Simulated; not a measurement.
# V2F6, PBEsol: a self-consistent calculation at fixed positions

Program: an electronic-structure code (development build), plane waves with its own PAW datasets. The cell is a known structure type with other elements put in, at an estimated volume. It was generated, and needn't be a real material.

## Input

Lengths are in Å, energies in eV and positions fractional. Keys for the starting density, mixing and convergence are left out.

```yaml
crystal:
  lattice:
    - [0.0, 3.96164367, 3.96164367]
    - [3.96164367, 0.0, 3.96164367]
    - [3.96164367, 3.96164367, 0.0]
  atoms:
    - { symbol: V, position: [0.0, 0.0, 0.0], spin: 2.0 }
    - { symbol: V, position: [0.5, 0.5, 0.5], spin: 2.0 }
    - { symbol: F, position: [0.75, 0.25, 0.25] }
    - { symbol: F, position: [0.25, 0.75, 0.75] }
    - { symbol: F, position: [0.25, 0.75, 0.25] }
    - { symbol: F, position: [0.75, 0.25, 0.75] }
    - { symbol: F, position: [0.25, 0.25, 0.75] }
    - { symbol: F, position: [0.75, 0.75, 0.25] }
kpoints:
  mp_grid: { grid: [4, 4, 4], shift: [0.0, 0.0, 0.0] }
magnetization:
  spin_polarized: true
scf:
  occupations: { method: fermi_dirac }
hamiltonian:
  pseudopotentials: { kind: paw }
  xc: pbesol
basis:
  ecutwfc: 420
```

## Result

- Free energy: -10578.9737 eV per cell, -1322.3717 eV per atom (its zero depends on the PAW datasets)
- Energy extrapolated to zero smearing: -10578.8804 eV per cell
- Valence electrons: 68
- k-points at the start of the run: 8
- Spin: collinear
- Total spin moment of the cell: about 4.0 μB

Electrons near each atom are the smooth valence density's integral over a sphere (radii in Å: V 1.40, F 0.96). The spheres may overlap, only waves up to 11 Å⁻¹ are summed, and the values aren't ionic charges. The spin moments are the program's own, from other spheres that don't overlap.

| Atom | Electrons | Spin moment, μB |
|---|---|---|
| V 1 | 12.53 | 1.55 |
| V 2 | 12.53 | 1.55 |
| F 3 | 6.71 | 0.01 |
| F 4 | 6.71 | 0.01 |
| F 5 | 6.71 | 0.01 |
| F 6 | 6.71 | 0.01 |
| F 7 | 6.71 | 0.01 |
| F 8 | 6.71 | 0.01 |

Long-wave Fourier components of the smooth valence density, as the integral over the cell of the density times exp(-iG·r), in electrons:

| h k l | d, Å | Re | Im |
|---|---|---|---|
| 0 1 1 | 3.962 | 31.2 | 0.00 |
| 1 0 1 | 3.962 | 31.2 | 0.00 |
| 1 1 0 | 3.962 | 31.2 | 0.00 |
| 0 1 -1 | 2.801 | 5.05 | 0.00 |
| 1 0 -1 | 2.801 | 5.05 | 0.00 |
| 1 1 2 | 2.801 | 5.05 | 0.00 |
| 1 2 1 | 2.801 | 5.05 | 0.00 |
| 1 -1 0 | 2.801 | 5.05 | 0.00 |
| 2 1 1 | 2.801 | 5.05 | 0.00 |
| 0 0 2 | 2.287 | -13.9 | 0.00 |
| 0 2 0 | 2.287 | -13.9 | 0.00 |
| 2 0 0 | 2.287 | -13.9 | 0.00 |
| 2 2 2 | 2.287 | -13.9 | 0.00 |
| 0 2 2 | 1.981 | 34.9 | 0.00 |

This state isn't known to be the ground state.
